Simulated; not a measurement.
# Br8Pa2, a composed functional: a self-consistent calculation at fixed positions

Program: an electronic-structure code (development build), plane waves with its own PAW datasets. The cell is disordered. It was generated, and needn't be a real material.

## Input

Lengths are in Å, energies in eV and positions fractional. Keys for the starting density, mixing and convergence are left out.

```yaml
crystal:
  lattice:
    - [7.573526, 1.047783, -0.46158]
    - [0.642886, 7.210344, 0.572224]
    - [1.182419, 0.115759, 6.282446]
  atoms:
    - { symbol: Br, position: [0.391758, 0.667044, 0.389204] }
    - { symbol: Br, position: [0.142222, 0.898621, 0.707859] }
    - { symbol: Br, position: [0.226478, 0.260111, 0.481686] }
    - { symbol: Br, position: [0.799846, 0.337305, 0.83691] }
    - { symbol: Br, position: [0.170627, 0.202432, 0.97724] }
    - { symbol: Br, position: [0.401645, 0.487431, 0.835235] }
    - { symbol: Br, position: [0.784835, 0.601971, 0.441589] }
    - { symbol: Br, position: [0.091225, 0.676141, 0.126996] }
    - { symbol: Pa, position: [0.810798, 0.116827, 0.362139] }
    - { symbol: Pa, position: [0.627941, 0.848119, 0.922795] }
kpoints:
  mp_grid: { grid: [3, 3, 3], shift: [0.5, 0.0, 0.5] }
magnetization:
  spin_polarized: false
scf:
  occupations: { method: fermi_dirac, width: 0.0547 }
  lower_state_search: "off"
hamiltonian:
  pseudopotentials: { kind: paw }
  xc:
    exchange: { pbe: { weight: 1.0, kappa: 1.137, mu: 0.2071 } }
    correlation: { pbe: { weight: 1.0, beta: 0.0823 } }
basis:
  ecutwfc: 420
```

## Result

- Free energy: -49446.5521 eV per cell, -4944.6552 eV per atom (its zero depends on the PAW datasets)
- Energy extrapolated to zero smearing: -49446.3959 eV per cell
- Valence electrons: 82
- k-points at the start of the run: 14
- Spin: not polarised

Electrons near each atom are the smooth valence density's integral over a sphere (radii in Å: Br 1.40, Pa 1.40). The spheres may overlap, only waves up to 11 Å⁻¹ are summed, and the values aren't ionic charges.

| Atom | Electrons |
|---|---|
| Br 1 | 5.94 |
| Br 2 | 5.93 |
| Br 3 | 5.93 |
| Br 4 | 5.98 |
| Br 5 | 5.93 |
| Br 6 | 5.96 |
| Br 7 | 5.97 |
| Br 8 | 5.90 |
| Pa 9 | 9.47 |
| Pa 10 | 9.46 |

Long-wave Fourier components of the smooth valence density, as its integral over the cell times exp(-iG·r), in electrons:

| h k l | d, Å | Re | Im |
|---|---|---|---|
| 1 0 0 | 7.433 | 2.93 | 2.05 |
| 0 1 0 | 7.059 | 0.17 | 1.90 |
| 0 0 1 | 6.319 | 0.90 | 2.78 |
| 1 1 0 | 5.749 | 4.51 | -3.81 |
| 1 0 1 | 5.085 | 0.42 | -6.02 |
| 0 1 1 | 4.926 | 2.25 | 3.22 |
| 1 -1 0 | 4.659 | 5.20 | 11.9 |
| 1 1 1 | 4.616 | -0.86 | 1.00 |
| 1 0 -1 | 4.583 | -5.23 | 3.48 |
| 0 1 -1 | 4.517 | -0.01 | 3.43 |
| 1 1 -1 | 3.963 | -11.6 | 1.45 |
| 1 -1 1 | 3.765 | 3.08 | 6.49 |
| 1 -1 -1 | 3.735 | -5.43 | -2.17 |
| 2 0 0 | 3.716 | -14.6 | -2.33 |

This state isn't known to be the ground state.
